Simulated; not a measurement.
# Br2F2Ba2, a composed functional: a self-consistent calculation at fixed positions

Program: an electronic-structure code (development build), plane waves with its own PAW datasets. The cell is a known structure type with other elements put in, then strained and with its atoms displaced. It was generated, and needn't be a real material.

## Input

Lengths are in Å, energies in eV and positions fractional. Keys for the starting density, mixing and convergence are left out.

```yaml
crystal:
  lattice:
    - [4.492877, -0.02421, -0.001222]
    - [-0.02421, 4.465314, -0.000322]
    - [-0.002006, -0.000528, 7.351707]
  atoms:
    - { symbol: Br, position: [0.233059, 0.277091, 0.644368] }
    - { symbol: Br, position: [0.759017, 0.745125, 0.361196] }
    - { symbol: F, position: [0.741254, 0.244714, 0.01034] }
    - { symbol: F, position: [0.249628, 0.760591, 0.993779] }
    - { symbol: Ba, position: [0.252602, 0.254799, 0.20413] }
    - { symbol: Ba, position: [0.773307, 0.737055, 0.797663] }
kpoints:
  mp_grid: { grid: [2, 2, 2], shift: [0, 0, 0] }
magnetization:
  spin_polarized: false
scf:
  occupations: { method: gaussian, width: 0.1032 }
hamiltonian:
  pseudopotentials: { kind: paw }
  xc: { preset: r2scan0, exx: 0.057 }
basis:
  ecutwfc: 500
```

## Result

The hybrid ran on the mesh above. Its free energy and density were then corrected to a 4×4×3 mesh, by adding the change that an r2SCAN run showed between the two meshes.

- Free energy: -19148.4742 eV per cell, -3191.4124 eV per atom (its zero depends on the PAW datasets)
- Valence electrons: 48
- k-points at the start of the run: 8
- Spin: not polarised

Electrons near each atom are the smooth valence density's integral over a sphere (radii in Å: Br 1.40, F 0.96, Ba 1.40). The spheres may overlap, only waves up to 11 Å⁻¹ are summed, and the values aren't ionic charges.

| Atom | Electrons |
|---|---|
| Br 1 | 6.18 |
| Br 2 | 6.17 |
| F 3 | 6.73 |
| F 4 | 6.74 |
| Ba 5 | 7.33 |
| Ba 6 | 7.34 |

Long-wave Fourier components of the smooth valence density, as its integral over the cell times exp(-iG·r), in electrons:

| h k l | d, Å | Re | Im |
|---|---|---|---|
| 0 0 1 | 7.352 | 10.5 | -0.07 |
| 1 0 0 | 4.493 | 1.21 | -0.05 |
| 0 1 0 | 4.465 | -0.97 | 0.04 |
| 1 0 -1 | 3.834 | 1.71 | -1.06 |
| 1 0 1 | 3.833 | -2.85 | 0.86 |
| 0 1 -1 | 3.817 | 4.60 | 0.60 |
| 0 1 1 | 3.816 | -2.64 | -0.80 |
| 0 0 2 | 3.676 | 2.68 | -0.17 |
| 1 -1 0 | 3.184 | 2.41 | -0.71 |
| 1 1 0 | 3.150 | -2.45 | 0.84 |
| 1 -1 -1 | 2.922 | -12.5 | -1.06 |
| 1 -1 1 | 2.922 | -12.5 | -0.98 |
| 1 1 -1 | 2.896 | 12.5 | 0.27 |
| 1 1 1 | 2.895 | 12.4 | -0.10 |

This state isn't known to be the ground state.
